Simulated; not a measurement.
# CoCeSe3, PBE +U: a self-consistent calculation at fixed positions

Program: an electronic-structure code (development build), plane waves with its own PAW datasets. The cell is a known structure type with other elements put in, then strained and with its atoms displaced. It was generated, and needn't be a real material.

## Input

Lengths are in Å, energies in eV and positions fractional. Keys for the starting density, mixing and convergence are left out.

```yaml
crystal:
  lattice:
    - [-0.030287, 4.57453, -0.142523]
    - [4.570591, -0.030287, -0.041752]
    - [2.317662, 2.434302, -5.30438]
  atoms:
    - { symbol: Co, position: [0.967242, 0.966363, 0.014622], spin: 3.0 }
    - { symbol: Ce, position: [0.36106, 0.349245, 0.309251], spin: 1.0 }
    - { symbol: Se, position: [0.790011, 0.795289, 0.460085] }
    - { symbol: Se, position: [0.607594, 0.123637, 0.780688] }
    - { symbol: Se, position: [0.056005, 0.569749, 0.831063] }
kpoints:
  mp_grid: { grid: [5, 4, 4], shift: [0.0, 0.5, 0.0] }
magnetization:
  spin_polarized: true
scf:
  occupations: { method: fermi_dirac }
hamiltonian:
  pseudopotentials: { kind: paw }
  xc: pbe
  hubbard:
    projectors: all-electron-ortho-atomic
    sites:
      - { species: Ce, l: f, u_eff: 5.87 }
      - { species: Co, l: d, u_eff: 6.67 }
basis:
  ecutwfc: 420
```

## Result

- Free energy: -28108.1963 eV per cell, -5621.6393 eV per atom (its zero depends on the PAW datasets)
- Energy extrapolated to zero smearing: -28108.1417 eV per cell
- Valence electrons: 77
- k-points at the start of the run: 40
- Spin: collinear
- Total spin moment of the cell: about 2.8 μB

Electrons near each atom are the smooth valence density's integral over a sphere (radii in Å: Co 1.39, Ce 1.40, Se 1.40). The spheres may overlap, only waves up to 11 Å⁻¹ are summed, and the values aren't ionic charges. The spin moments are the program's own, from other spheres that don't overlap.

| Atom | Electrons | Spin moment, μB |
|---|---|---|
| Co 1 | 16.58 | 1.82 |
| Ce 2 | 9.15 | 1.02 |
| Se 3 | 15.04 | 0.00 |
| Se 4 | 14.95 | -0.05 |
| Se 5 | 15.04 | -0.09 |

Long-wave Fourier components of the smooth valence density, as its integral over the cell times exp(-iG·r), in electrons:

| h k l | d, Å | Re | Im |
|---|---|---|---|
| 0 0 1 | 5.204 | 8.16 | 13.1 |
| 1 0 1 | 4.282 | 11.0 | -5.09 |
| 0 1 1 | 4.213 | 10.2 | -5.65 |
| 0 1 0 | 4.155 | 11.1 | 6.27 |
| 1 0 0 | 4.090 | 14.9 | 13.8 |
| 1 -1 0 | 3.253 | 6.89 | -2.22 |
| 1 1 1 | 3.208 | 5.94 | -1.83 |
| 1 0 2 | 2.850 | 16.8 | 12.1 |
| 1 1 2 | 2.803 | -5.68 | -20.5 |
| 1 -1 1 | 2.798 | -4.83 | -27.5 |
| 0 1 2 | 2.789 | 10.8 | 10.5 |
| 0 1 -1 | 2.738 | 3.53 | -4.43 |
| 1 -1 -1 | 2.721 | -7.73 | 25.0 |
| 1 0 -1 | 2.683 | 16.2 | -7.45 |

This state isn't known to be the ground state. An open f shell has many self-consistent states, and a run often ends in a higher one.
